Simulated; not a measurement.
# Ti4O12Ba4, PBE +U: a self-consistent calculation at fixed positions

Program: an electronic-structure code (development build), plane waves with its own PAW datasets. The cell is a crystal's, with a point defect. It was generated, and needn't be a real material.

## Input

Lengths are in Å, energies in eV and positions fractional. Keys for the starting density, mixing and convergence are left out.

```yaml
crystal:
  lattice:
    - [3.98210274, 3.98210274, 0.0]
    - [-3.98210274, 3.98210274, 0.0]
    - [0.0, 0.0, 7.96420548]
  atoms:
    - { symbol: Ti, position: [0.0, 0.0, 0.0], spin: 1.0 }
    - { symbol: Ti, position: [0.0, 0.0, 0.5] }
    - { symbol: Ti, position: [0.5, 0.5, 0.0] }
    - { symbol: Ti, position: [0.5, 0.5, 0.5] }
    - { symbol: O, position: [0.266039309, 0.733960691, 0.0] }
    - { symbol: O, position: [0.25, 0.75, 0.5] }
    - { symbol: O, position: [0.733960691, 0.266039309, 0.0] }
    - { symbol: O, position: [0.75, 0.25, 0.5] }
    - { symbol: O, position: [0.266039309, 0.266039309, 0.0] }
    - { symbol: O, position: [0.25, 0.25, 0.5] }
    - { symbol: O, position: [0.733960691, 0.733960691, 0.0] }
    - { symbol: O, position: [0.75, 0.75, 0.5] }
    - { symbol: O, position: [0.0, 0.0, 0.266039309] }
    - { symbol: O, position: [0.0, 0.0, 0.733960691] }
    - { symbol: O, position: [0.5, 0.5, 0.25] }
    - { symbol: O, position: [0.5, 0.5, 0.75] }
    - { symbol: Ba, position: [0.5, 0.0, 0.25] }
    - { symbol: Ba, position: [0.5, 0.0, 0.75] }
    - { symbol: Ba, position: [0.0, 0.5, 0.25] }
    - { symbol: Ba, position: [0.0, 0.5, 0.75] }
kpoints:
  mp_grid: { grid: [3, 3, 3], shift: [0.5, 0.5, 0.0] }
magnetization:
  spin_polarized: true
scf:
  occupations: { method: fermi_dirac, width: 0.0999 }
hamiltonian:
  pseudopotentials: { kind: paw }
  xc: pbe
  hubbard:
    projectors: all-electron-ortho-atomic
    sites: [{ species: Ti, l: d, u_eff: 4.42 }]
basis:
  ecutwfc: 420
total_charge: -1
```

## Result

- Free energy: -40609.2988 eV per cell, -2030.4649 eV per atom (its zero depends on the PAW datasets)
- Energy extrapolated to zero smearing: -40609.2988 eV per cell
- Valence electrons: 161
- k-points at the start of the run: 14 (the crystal's symmetry wasn't imposed)
- Spin: collinear
- Total spin moment of the cell: about 1.0 μB

Electrons near each atom are the smooth valence density's integral over a sphere (radii in Å: Ti 1.40, O 0.95, Ba 1.40). The spheres may overlap, only waves up to 11 Å⁻¹ are summed, and the values aren't ionic charges. The spin moments are the program's own, from other spheres that don't overlap.

| Atom | Electrons | Spin moment, μB |
|---|---|---|
| Ti 1 | 11.11 | 0.73 |
| Ti 2 | 12.15 | 0.02 |
| Ti 3 | 12.57 | 0.01 |
| Ti 4 | 11.71 | 0.01 |
| O 5 | 5.78 | -0.01 |
| O 6 | 5.76 | 0.00 |
| O 7 | 5.78 | -0.01 |
| O 8 | 5.76 | 0.00 |
| O 9 | 5.78 | -0.01 |
| O 10 | 5.76 | 0.00 |
| O 11 | 5.78 | -0.01 |
| O 12 | 5.76 | 0.00 |
| O 13 | 5.77 | -0.01 |
| O 14 | 5.77 | -0.01 |
| O 15 | 5.76 | 0.00 |
| O 16 | 5.76 | 0.00 |
| Ba 17 | 7.49 | 0.00 |
| Ba 18 | 7.49 | 0.00 |
| Ba 19 | 7.49 | 0.00 |
| Ba 20 | 7.49 | 0.00 |

Long-wave Fourier components of the smooth valence density, as its integral over the cell times exp(-iG·r), in electrons:

| h k l | d, Å | Re | Im |
|---|---|---|---|
| 0 0 1 | 7.964 | -1.11 | 0.00 |
| 0 1 0 | 5.631 | -2.27 | 0.00 |
| 1 0 0 | 5.631 | -2.23 | 0.00 |
| 0 1 1 | 4.598 | -3.28 | 0.00 |
| 0 1 -1 | 4.598 | -3.28 | 0.00 |
| 1 0 1 | 4.598 | -3.25 | 0.00 |
| 1 0 -1 | 4.598 | -3.25 | 0.00 |
| 1 1 0 | 3.982 | 34.3 | 0.00 |
| 0 0 2 | 3.982 | 34.2 | 0.00 |
| 1 -1 0 | 3.982 | 34.3 | 0.00 |
| 1 1 1 | 3.562 | -0.71 | 0.00 |
| 1 1 -1 | 3.562 | -0.71 | 0.00 |
| 1 -1 1 | 3.562 | -0.71 | 0.00 |
| 1 -1 -1 | 3.562 | -0.71 | 0.00 |

This state isn't known to be the ground state.
